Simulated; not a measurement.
# Ni3B5SiYb2, PBE: a self-consistent calculation at fixed positions

Program: an electronic-structure code (development build), plane waves with its own PAW datasets. The cell is a crystal's, with a point defect. It was generated, and needn't be a real material.

## Input

Lengths are in Å, energies in eV and positions fractional. Keys for the starting density, mixing and convergence are left out.

```yaml
crystal:
  lattice:
    - [3.895192, 4.468751, 0.050858]
    - [3.944385, -4.512358, -0.007264]
    - [-0.019679, -0.023258, -3.543255]
  atoms:
    - { symbol: Ni, position: [0.243421, 0.234878, 0.972567] }
    - { symbol: Ni, position: [0.755457, 0.757141, 0.00035] }
    - { symbol: B, position: [0.391756, 0.050136, 0.503757] }
    - { symbol: B, position: [0.609966, 0.925885, 0.495359] }
    - { symbol: B, position: [0.070142, 0.378438, 0.493089] }
    - { symbol: B, position: [0.92855, 0.628044, 0.492916] }
    - { symbol: Si, position: [0.398475, 0.380686, 0.499052] }
    - { symbol: B, position: [0.630473, 0.637345, 0.511893] }
    - { symbol: Yb, position: [0.277741, 0.704321, 0.997906] }
    - { symbol: Yb, position: [0.731051, 0.239574, 0.960109] }
    - { symbol: Ni, position: [0.995537, 0.009758, 0.488871] }
kpoints:
  mp_grid: { grid: [3, 3, 5], shift: [0.5, 0.5, 0.0] }
magnetization:
  spin_polarized: true
scf:
  occupations: { method: gaussian, width: 0.0106 }
hamiltonian:
  pseudopotentials: { kind: paw }
  xc: pbe
basis:
  ecutwfc: 420
```

## Result

- Free energy: -46527.4614 eV per cell, -4229.7692 eV per atom (its zero depends on the PAW datasets)
- Energy extrapolated to zero smearing: -46527.4610 eV per cell
- Valence electrons: 121
- k-points at the start of the run: 23
- Spin: collinear, with every site's spin moment under 0.01 μB

Electrons near each atom are the smooth valence density's integral over a sphere (radii in Å: Ni 1.38, B 1.15, Si 1.40, Yb 1.40). The spheres may overlap, only waves up to 11 Å⁻¹ are summed, and the values aren't ionic charges.

| Atom | Electrons |
|---|---|
| Ni 1 | 18.32 |
| Ni 2 | 18.16 |
| B 3 | 3.18 |
| B 4 | 3.26 |
| B 5 | 3.03 |
| B 6 | 2.94 |
| Si 7 | 4.75 |
| B 8 | 3.40 |
| Yb 9 | 22.22 |
| Yb 10 | 22.21 |
| Ni 11 | 17.81 |

Long-wave Fourier components of the smooth valence density, as its integral over the cell times exp(-iG·r), in electrons:

| h k l | d, Å | Re | Im |
|---|---|---|---|
| 0 1 0 | 5.938 | 11.6 | -1.50 |
| 1 0 0 | 5.873 | 8.21 | 0.73 |
| 1 -1 0 | 4.490 | 10.6 | 8.50 |
| 1 1 0 | 3.919 | 15.0 | 4.02 |
| 0 0 1 | 3.543 | 39.5 | 6.15 |
| 1 0 -1 | 3.057 | -14.3 | 0.64 |
| 0 1 1 | 3.043 | -8.05 | -0.08 |
| 0 1 -1 | 3.042 | -20.4 | 0.94 |
| 1 0 1 | 3.011 | -17.3 | -2.53 |
| 0 2 0 | 2.969 | -41.3 | -14.0 |
| 2 0 0 | 2.937 | -41.8 | 1.93 |
| 1 -2 0 | 2.807 | 23.4 | -2.68 |
| 1 -1 -1 | 2.799 | -16.7 | 7.02 |
| 2 -1 0 | 2.786 | 23.2 | -0.84 |

This state isn't known to be the ground state.
